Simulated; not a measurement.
# Ru2Si2Ho, PBE: a self-consistent calculation at fixed positions

Program: an electronic-structure code (development build), plane waves with its own PAW datasets. The cell is a slab in vacuum. It was generated, and needn't be a real material.

## Input

Lengths are in Å, energies in eV and positions fractional. Keys for the starting density, mixing and convergence are left out.

```yaml
crystal:
  lattice:
    - [5.229907, 0.0, 0.0]
    - [1.672128, -3.872272, 0.0]
    - [0.0, 0.0, 11.028467]
  atoms:
    - { symbol: Ru, position: [0.573641, 0.220988, 0.083473] }
    - { symbol: Ru, position: [0.778429, 0.611659, 0.255326] }
    - { symbol: Si, position: [0.600478, 0.200851, 0.308691] }
    - { symbol: Si, position: [0.811804, 0.589572, 0.035214] }
    - { symbol: Ho, position: [0.181995, 0.916637, 0.178589] }
kpoints:
  mp_grid: { grid: [4, 5, 1], shift: [0.0, 0.5, 0.0] }
magnetization:
  spin_polarized: false
scf:
  occupations: { method: fermi_dirac }
  lower_state_search: "off"
hamiltonian:
  pseudopotentials: { kind: paw }
  xc: pbe
basis:
  ecutwfc: 420
```

## Result

- Free energy: -24344.5698 eV per cell, -4868.9140 eV per atom (its zero depends on the PAW datasets)
- Energy extrapolated to zero smearing: -24344.1784 eV per cell
- Valence electrons: 61
- k-points at the start of the run: 11
- Spin: not polarised

Electrons near each atom are the smooth valence density's integral over a sphere (radii in Å: Ru 1.40, Si 1.40, Ho 1.40). The spheres may overlap, only waves up to 11 Å⁻¹ are summed, and the values aren't ionic charges.

| Atom | Electrons |
|---|---|
| Ru 1 | 15.12 |
| Ru 2 | 15.28 |
| Si 3 | 3.47 |
| Si 4 | 3.33 |
| Ho 5 | 18.96 |

Long-wave Fourier components of the smooth valence density, as its integral over the cell times exp(-iG·r), in electrons:

| h k l | d, Å | Re | Im |
|---|---|---|---|
| 0 0 1 | 11.028 | 23.7 | -45.3 |
| 0 0 2 | 5.514 | -17.6 | -24.4 |
| 1 0 0 | 4.801 | -3.26 | 6.75 |
| 1 0 1 | 4.402 | -2.06 | -1.84 |
| 1 0 -1 | 4.402 | -8.55 | 0.73 |
| 0 1 0 | 3.872 | 5.83 | 3.18 |
| 1 1 0 | 3.851 | 6.15 | -4.72 |
| 0 0 3 | 3.676 | -11.3 | 3.12 |
| 0 1 1 | 3.654 | 13.5 | -9.56 |
| 0 1 -1 | 3.654 | -1.06 | -0.63 |
| 1 1 1 | 3.636 | -1.57 | 0.00 |
| 1 1 -1 | 3.636 | 15.4 | 8.50 |
| 1 0 2 | 3.621 | -16.3 | 3.47 |
| 1 0 -2 | 3.621 | -2.17 | -2.06 |

This state isn't known to be the ground state.
